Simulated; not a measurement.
# Co3S2Sn2, r2SCAN: a self-consistent calculation at fixed positions

Program: an electronic-structure code (development build), plane waves with its own PAW datasets. The cell is strained, with displaced atoms. It was generated, and needn't be a real material.

## Input

Lengths are in Å, energies in eV and positions fractional. Keys for the starting density, mixing and convergence are left out.

```yaml
crystal:
  lattice:
    - [2.775751, 4.75381, -0.00528]
    - [-2.708253, 4.71484, 0.021403]
    - [-0.044294, -3.14861, 4.408932]
  atoms:
    - { symbol: Co, position: [0.000128, 0.02999, 0.515196] }
    - { symbol: Co, position: [0.464692, 0.031457, 0.514448] }
    - { symbol: Co, position: [0.0167, 0.495696, 0.526714] }
    - { symbol: S, position: [0.270504, 0.27071, 0.829079] }
    - { symbol: S, position: [0.683094, 0.730933, 0.120412] }
    - { symbol: Sn, position: [0.499575, 0.495227, 0.505396] }
    - { symbol: Sn, position: [0.992122, 0.017594, 0.998611] }
kpoints:
  mp_grid: { grid: [4, 4, 4], shift: [0.0, 0.0, 0.0] }
magnetization:
  spin_polarized: false
scf:
  occupations: { method: fermi_dirac, width: 0.0643 }
  lower_state_search: "off"
hamiltonian:
  pseudopotentials: { kind: paw }
  xc: r2scan
basis:
  ecutwfc: 500
```

## Result

- Free energy: -29284.2227 eV per cell, -4183.4604 eV per atom (its zero depends on the PAW datasets)
- Energy extrapolated to zero smearing: -29284.1830 eV per cell
- Valence electrons: 91
- k-points at the start of the run: 36
- Spin: not polarised

Electrons near each atom are the smooth valence density's integral over a sphere (radii in Å: Co 1.39, S 1.32, Sn 1.40). The spheres may overlap, only waves up to 11 Å⁻¹ are summed, and the values aren't ionic charges.

| Atom | Electrons |
|---|---|
| Co 1 | 17.20 |
| Co 2 | 17.20 |
| Co 3 | 17.10 |
| S 4 | 6.10 |
| S 5 | 5.35 |
| Sn 6 | 12.24 |
| Sn 7 | 12.21 |

Long-wave Fourier components of the smooth valence density, as its integral over the cell times exp(-iG·r), in electrons:

| h k l | d, Å | Re | Im |
|---|---|---|---|
| 1 0 0 | 4.482 | 12.8 | -4.63 |
| 0 1 0 | 4.457 | 13.1 | -7.51 |
| 1 1 -1 | 4.453 | 12.5 | 2.98 |
| 0 0 1 | 4.414 | -38.8 | 6.42 |
| 1 0 -1 | 3.885 | -1.87 | 3.01 |
| 1 1 0 | 3.857 | -1.36 | -3.14 |
| 0 1 -1 | 3.823 | -0.92 | 6.06 |
| 2 1 -1 | 2.752 | 8.00 | -2.12 |
| 1 -1 0 | 2.742 | 8.02 | 0.57 |
| 0 1 1 | 2.723 | 6.72 | 4.95 |
| 1 2 -1 | 2.719 | 7.45 | 0.23 |
| 1 0 1 | 2.712 | 5.65 | 7.05 |
| 1 1 -2 | 2.708 | 5.99 | -5.87 |
| 2 0 -1 | 2.352 | -31.3 | -5.83 |

This state isn't known to be the ground state.
